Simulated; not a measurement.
# Hg2Cs2As4Br2, PBE: a self-consistent calculation at fixed positions

Program: an electronic-structure code (development build), plane waves with its own PAW datasets. The cell is a known structure type with other elements put in, then strained and with its atoms displaced. It was generated, and needn't be a real material.

## Input

Lengths are in Å, energies in eV and positions fractional. Keys for the starting density, mixing and convergence are left out.

```yaml
crystal:
  lattice:
    - [5.3536, -0.116961, 0.01142]
    - [-0.31566, 14.396489, -0.120853]
    - [-0.18344, -0.036448, 4.753137]
  atoms:
    - { symbol: Hg, position: [0.992574, 0.997048, 0.502995] }
    - { symbol: Hg, position: [0.993372, 0.498902, 0.494884] }
    - { symbol: Cs, position: [0.362841, 0.253277, 0.472704] }
    - { symbol: Cs, position: [0.635359, 0.753821, 0.51314] }
    - { symbol: As, position: [0.992885, 0.144747, 0.012856] }
    - { symbol: As, position: [0.998336, 0.64555, 0.00461] }
    - { symbol: As, position: [0.99784, 0.855359, 0.991063] }
    - { symbol: As, position: [0.982902, 0.355251, 0.00246] }
    - { symbol: Br, position: [0.509387, 0.001751, 0.50047] }
    - { symbol: Br, position: [0.499519, 0.498942, 0.515233] }
kpoints:
  mp_grid: { grid: [4, 2, 4], shift: [0.0, 0.0, 0.0] }
magnetization:
  spin_polarized: false
scf:
  occupations: { method: fermi_dirac }
  lower_state_search: "off"
hamiltonian:
  pseudopotentials: { kind: paw }
  xc: pbe
basis:
  ecutwfc: 420
```

## Result

- Free energy: -63957.2837 eV per cell, -6395.7284 eV per atom (its zero depends on the PAW datasets)
- Energy extrapolated to zero smearing: -63957.1364 eV per cell
- Valence electrons: 132
- k-points at the start of the run: 20
- Spin: not polarised

Electrons near each atom are the smooth valence density's integral over a sphere (radii in Å: Hg 1.40, Cs 1.40, As 1.40, Br 1.40). The spheres may overlap, only waves up to 11 Å⁻¹ are summed, and the values aren't ionic charges.

| Atom | Electrons |
|---|---|
| Hg 1 | 18.48 |
| Hg 2 | 18.47 |
| Cs 3 | 6.72 |
| Cs 4 | 6.72 |
| As 5 | 13.60 |
| As 6 | 13.59 |
| As 7 | 13.62 |
| As 8 | 13.60 |
| Br 9 | 6.07 |
| Br 10 | 6.07 |

Long-wave Fourier components of the smooth valence density, as its integral over the cell times exp(-iG·r), in electrons:

| h k l | d, Å | Re | Im |
|---|---|---|---|
| 0 1 0 | 14.385 | 0.09 | 0.15 |
| 0 2 0 | 7.192 | 20.4 | 1.56 |
| 1 0 0 | 5.346 | 66.9 | 4.02 |
| 1 -1 0 | 5.085 | 7.68 | -0.20 |
| 1 1 0 | 4.940 | -7.32 | 0.47 |
| 0 3 0 | 4.795 | 0.00 | 0.16 |
| 0 0 1 | 4.753 | -3.47 | -1.08 |
| 0 1 -1 | 4.536 | 2.52 | -0.66 |
| 0 1 1 | 4.491 | -2.54 | 0.44 |
| 1 -2 0 | 4.385 | 17.5 | 0.62 |
| 1 2 0 | 4.202 | 15.5 | 1.64 |
| 0 2 -1 | 3.996 | -39.3 | -1.91 |
| 0 2 1 | 3.935 | -42.3 | -0.25 |
| 1 -3 0 | 3.651 | -6.81 | -0.14 |

This state isn't known to be the ground state.
